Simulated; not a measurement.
# F6CdSn, revPBE with spin-orbit coupling: a self-consistent calculation at fixed positions

Program: an electronic-structure code (development build), plane waves with its own PAW datasets. The cell matches entry 1537438 of the Crystallography Open Database, at 1.037 times its volume per atom.

## Input

Lengths are in Å, energies in eV and positions fractional. Keys for the starting density, mixing and convergence are left out.

```yaml
crystal:
  lattice:
    - [5.435899, 0.0, 0.0]
    - [-2.71795, 4.707631, 0.0]
    - [0.0, -3.138417, 4.882521]
  atoms:
    - { symbol: F, position: [0.421, 0.23, 0.249] }
    - { symbol: F, position: [0.019, 0.44, 0.249] }
    - { symbol: F, position: [0.809, 0.828, 0.249] }
    - { symbol: F, position: [0.579, 0.77, 0.751] }
    - { symbol: F, position: [0.981, 0.56, 0.751] }
    - { symbol: F, position: [0.191, 0.172, 0.751] }
    - { symbol: Cd, position: [0.5, 0.0, 0.5] }
    - { symbol: Sn, position: [0.0, 0.0, 0.0] }
kpoints:
  mp_grid: { grid: [4, 5, 4], shift: [0.5, 0.0, 0.5] }
magnetization:
  noncollinear: true
  spin_orbit: true
scf:
  occupations: { method: methfessel_paxton, width: 0.1998 }
hamiltonian:
  pseudopotentials: { kind: paw_fr }
  xc: revpbe
basis:
  ecutwfc: 420
```

## Result

- Free energy: -19156.0147 eV per cell, -2394.5018 eV per atom (its zero depends on the PAW datasets)
- Energy extrapolated to zero smearing: -19156.0147 eV per cell
- Valence electrons: 76
- k-points at the start of the run: 40
- Spin: spinor wavefunctions, with every site's spin moment under 0.01 μB

Electrons near each atom are the smooth valence density's integral over a sphere (radii in Å: F 0.96, Cd 1.40, Sn 1.40). The spheres may overlap, only waves up to 11 Å⁻¹ are summed, and the values aren't ionic charges.

| Atom | Electrons |
|---|---|
| F 1 | 6.66 |
| F 2 | 6.66 |
| F 3 | 6.66 |
| F 4 | 6.66 |
| F 5 | 6.66 |
| F 6 | 6.66 |
| Cd 7 | 18.22 |
| Sn 8 | 12.29 |

Long-wave Fourier components of the smooth valence density, as its integral over the cell times exp(-iG·r), in electrons:

| h k l | d, Å | Re | Im |
|---|---|---|---|
| 0 0 1 | 4.883 | -5.73 | 0.00 |
| 1 -1 0 | 4.482 | 0.14 | 0.00 |
| 0 1 -1 | 4.482 | 0.14 | 0.00 |
| 1 0 0 | 4.482 | 0.14 | 0.00 |
| 0 1 0 | 3.960 | 20.9 | 0.00 |
| 1 0 -1 | 3.960 | 20.9 | 0.00 |
| 1 -1 1 | 3.960 | 20.9 | 0.00 |
| 0 1 -2 | 2.890 | 24.5 | 0.00 |
| 1 0 1 | 2.890 | 24.5 | 0.00 |
| 1 -1 -1 | 2.890 | 24.5 | 0.00 |
| 1 1 -1 | 2.718 | 6.18 | 0.00 |
| 1 -2 1 | 2.718 | 6.18 | 0.00 |
| 2 -1 0 | 2.718 | 6.18 | 0.00 |
| 0 1 1 | 2.487 | -9.65 | 0.00 |

This state isn't known to be the ground state.
